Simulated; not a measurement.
# Ba3Ge2Cl2Sn5, PBE: a self-consistent calculation at fixed positions

Program: an electronic-structure code (development build), plane waves with its own PAW datasets. The cell is a known structure type with other elements put in, at an estimated volume. It was generated, and needn't be a real material.

## Input

Lengths are in Å, energies in eV and positions fractional. Keys for the starting density, mixing and convergence are left out.

```yaml
crystal:
  lattice:
    - [0.0, 4.562825, 0.0]
    - [4.562825, 0.0, 0.0]
    - [2.281413, 2.281413, -13.426505]
  atoms:
    - { symbol: Ba, position: [0.5, 0.5, 0.0] }
    - { symbol: Ba, position: [0.3386, 0.3386, 0.3228] }
    - { symbol: Ba, position: [0.6614, 0.6614, 0.6772] }
    - { symbol: Ge, position: [0.0822, 0.0822, 0.8356] }
    - { symbol: Ge, position: [0.9178, 0.9178, 0.1644] }
    - { symbol: Cl, position: [0.2053, 0.2053, 0.5894] }
    - { symbol: Cl, position: [0.7947, 0.7947, 0.4106] }
    - { symbol: Sn, position: [0.594, 0.094, 0.812] }
    - { symbol: Sn, position: [0.094, 0.594, 0.812] }
    - { symbol: Sn, position: [0.406, 0.906, 0.188] }
    - { symbol: Sn, position: [0.906, 0.406, 0.188] }
    - { symbol: Sn, position: [0.0, 0.0, 0.0] }
kpoints:
  mp_grid: { grid: [4, 4, 2], shift: [0.5, 0.5, 0.0] }
magnetization:
  spin_polarized: false
scf:
  occupations: { method: fermi_dirac, width: 0.0346 }
  lower_state_search: "off"
hamiltonian:
  pseudopotentials: { kind: paw }
  xc: pbe
basis:
  ecutwfc: 420
```

## Result

- Free energy: -58708.7306 eV per cell, -4892.3942 eV per atom (its zero depends on the PAW datasets)
- Energy extrapolated to zero smearing: -58708.7139 eV per cell
- Valence electrons: 142
- k-points at the start of the run: 12
- Spin: not polarised

Electrons near each atom are the smooth valence density's integral over a sphere (radii in Å: Ba 1.40, Ge 1.40, Cl 1.28, Sn 1.40). The spheres may overlap, only waves up to 11 Å⁻¹ are summed, and the values aren't ionic charges.

| Atom | Electrons |
|---|---|
| Ba 1 | 7.60 |
| Ba 2 | 7.60 |
| Ba 3 | 7.60 |
| Ge 4 | 14.19 |
| Ge 5 | 14.19 |
| Cl 6 | 6.18 |
| Cl 7 | 6.18 |
| Sn 8 | 12.84 |
| Sn 9 | 12.84 |
| Sn 10 | 12.84 |
| Sn 11 | 12.84 |
| Sn 12 | 12.87 |

Long-wave Fourier components of the smooth valence density, as its integral over the cell times exp(-iG·r), in electrons:

| h k l | d, Å | Re | Im |
|---|---|---|---|
| 0 0 1 | 13.427 | 37.7 | 0.00 |
| 0 0 2 | 6.713 | -31.2 | 0.00 |
| 0 1 0 | 4.498 | 21.4 | 0.00 |
| 1 0 0 | 4.498 | 21.4 | 0.00 |
| 0 1 1 | 4.498 | 21.4 | 0.00 |
| 1 0 1 | 4.498 | 21.4 | 0.00 |
| 0 0 3 | 4.476 | -33.1 | 0.00 |
| 0 1 2 | 4.065 | 8.50 | 0.00 |
| 0 1 -1 | 4.065 | 8.50 | 0.00 |
| 1 0 2 | 4.065 | 8.50 | 0.00 |
| 1 0 -1 | 4.065 | 8.50 | 0.00 |
| 0 1 3 | 3.477 | -7.43 | 0.00 |
| 0 1 -2 | 3.477 | -7.43 | 0.00 |
| 1 0 3 | 3.477 | -7.43 | 0.00 |

This state isn't known to be the ground state.
